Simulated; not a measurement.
# Ag2Pb2Se3, a composed functional: a self-consistent calculation at fixed positions

Program: an electronic-structure code (development build), plane waves with its own PAW datasets. The cell is a crystal's, with a point defect. It was generated, and needn't be a real material.

## Input

Lengths are in Å, energies in eV and positions fractional. Keys for the starting density, mixing and convergence are left out.

```yaml
crystal:
  lattice:
    - [2.545202, -5.958254, -3.678036]
    - [0.003788, 2.184194, -3.568518]
    - [5.990858, 4.082552, 0.054224]
  atoms:
    - { symbol: Ag, position: [0.990611, 0.972364, 0.967389] }
    - { symbol: Ag, position: [0.516732, 0.572974, 0.004163] }
    - { symbol: Pb, position: [0.2538, 0.259367, 0.533632] }
    - { symbol: Pb, position: [0.722802, 0.710326, 0.52363] }
    - { symbol: Se, position: [0.12982, 0.633745, 0.801809] }
    - { symbol: Se, position: [0.616696, 0.13783, 0.723576] }
    - { symbol: Se, position: [0.368858, 0.862948, 0.214904] }
kpoints:
  mp_grid: { grid: [2, 3, 2], shift: [0, 0, 0] }
magnetization:
  spin_polarized: false
scf:
  occupations: { method: fermi_dirac }
hamiltonian:
  pseudopotentials: { kind: paw }
  xc:
    exchange: hjs_pbesol
    correlation: pbesol
    exx: { coeff: 0.179, omega: 0.222 }
basis:
  ecutwfc: 420
```

## Result

The hybrid ran on the mesh above. Its free energy and density were then corrected to a 3×5×3 mesh, by adding the change that a PBEsol run showed between the two meshes.

- Free energy: -54949.3151 eV per cell, -7849.9022 eV per atom (its zero depends on the PAW datasets)
- Valence electrons: 114
- k-points at the start of the run: 8
- Spin: not polarised

Electrons near each atom are the smooth valence density's integral over a sphere (radii in Å: Ag 1.40, Pb 1.40, Se 1.40). The spheres may overlap, only waves up to 11 Å⁻¹ are summed, and the values aren't ionic charges.

| Atom | Electrons |
|---|---|
| Ag 1 | 17.94 |
| Ag 2 | 17.90 |
| Pb 3 | 11.84 |
| Pb 4 | 11.94 |
| Se 5 | 15.01 |
| Se 6 | 15.08 |
| Se 7 | 14.90 |

Long-wave Fourier components of the smooth valence density, as its integral over the cell times exp(-iG·r), in electrons:

| h k l | d, Å | Re | Im |
|---|---|---|---|
| 1 0 0 | 7.328 | -13.3 | -9.26 |
| 0 0 1 | 6.828 | 16.2 | 21.5 |
| 1 0 -1 | 5.517 | 13.7 | -16.3 |
| 1 0 1 | 4.598 | -4.46 | 7.06 |
| 0 1 1 | 4.001 | 11.9 | 10.8 |
| 0 1 0 | 4.000 | 6.48 | 18.4 |
| 2 0 0 | 3.664 | 10.6 | -16.1 |
| 1 1 0 | 3.598 | 11.7 | 5.09 |
| 1 -1 -1 | 3.587 | 2.48 | 9.88 |
| 2 0 -1 | 3.503 | 8.43 | 0.95 |
| 1 1 1 | 3.441 | 6.49 | -2.79 |
| 1 -1 0 | 3.430 | 8.21 | 1.42 |
| 0 0 2 | 3.414 | 10.9 | -2.84 |
| 1 0 -2 | 3.333 | 3.63 | -7.98 |

This state isn't known to be the ground state.
